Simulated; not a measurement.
# Al4O6, r2SCAN: a self-consistent calculation at fixed positions

Program: an electronic-structure code (development build), plane waves with its own PAW datasets. The cell is a slab in vacuum. It was generated, and needn't be a real material.

## Input

Lengths are in Å, energies in eV and positions fractional. Keys for the starting density, mixing and convergence are left out.

```yaml
crystal:
  lattice:
    - [4.946652, 0.0, 0.0]
    - [-2.099334, 4.120628, 0.0]
    - [0.0, 0.0, 20.5111917]
  atoms:
    - { symbol: Al, position: [0.949691, 0.524329, 0.49116255] }
    - { symbol: Al, position: [0.384555, 0.256017, 0.45184174] }
    - { symbol: Al, position: [0.735846, 0.923724, 0.54908337] }
    - { symbol: Al, position: [0.290232, 0.192404, 0.58559209] }
    - { symbol: O, position: [0.56659, 0.174648, 0.52849003] }
    - { symbol: O, position: [0.72639, 0.25834, 0.41440791] }
    - { symbol: O, position: [0.655704, 0.677451, 0.47208396] }
    - { symbol: O, position: [0.102945, 0.24068, 0.51207261] }
    - { symbol: O, position: [0.202445, 0.800485, 0.43785009] }
    - { symbol: O, position: [0.016657, 0.74051, 0.5697033] }
kpoints:
  mp_grid: { grid: [4, 5, 1], shift: [0.0, 0.5, 0.0] }
magnetization:
  spin_polarized: false
scf:
  occupations: { method: cold, width: 0.0132 }
  lower_state_search: "off"
hamiltonian:
  pseudopotentials: { kind: paw }
  xc: r2scan
efield:
  axis: 3
  dipole_correction: true
  amplitude: 0.002
basis:
  ecutwfc: 500
```

## Result

- Free energy: -5575.8790 eV per cell, -557.5879 eV per atom (its zero depends on the PAW datasets)
- Energy extrapolated to zero smearing: -5575.8790 eV per cell
- Valence electrons: 48
- k-points at the start of the run: 11
- Spin: not polarised

Electrons near each atom are the smooth valence density's integral over a sphere (radii in Å: Al 1.40, O 0.95). The spheres may overlap, only waves up to 11 Å⁻¹ are summed, and the values aren't ionic charges.

| Atom | Electrons |
|---|---|
| Al 1 | 4.35 |
| Al 2 | 3.67 |
| Al 3 | 3.40 |
| Al 4 | 2.99 |
| O 5 | 5.95 |
| O 6 | 5.53 |
| O 7 | 5.82 |
| O 8 | 5.99 |
| O 9 | 5.69 |
| O 10 | 5.79 |

Long-wave Fourier components of the smooth valence density, as its integral over the cell times exp(-iG·r), in electrons:

| h k l | d, Å | Re | Im |
|---|---|---|---|
| 0 0 1 | 20.511 | -44.6 | -1.09 |
| 0 0 2 | 10.256 | 35.4 | 2.00 |
| 0 0 3 | 6.837 | -23.4 | -2.41 |
| 0 0 4 | 5.128 | 11.5 | 1.96 |
| 1 0 0 | 4.408 | 2.47 | 2.75 |
| 1 0 1 | 4.309 | -0.34 | -0.38 |
| 1 0 -1 | 4.309 | -3.89 | -4.55 |
| 0 1 0 | 4.121 | 1.57 | -1.26 |
| 0 0 5 | 4.102 | -2.24 | -0.61 |
| 1 -1 0 | 4.070 | -4.78 | -8.84 |
| 1 0 2 | 4.050 | -1.67 | -1.98 |
| 1 0 -2 | 4.050 | 3.91 | 5.34 |
| 0 1 1 | 4.040 | -2.25 | 1.82 |
| 0 1 -1 | 4.040 | -0.62 | 0.62 |

This state isn't known to be the ground state.
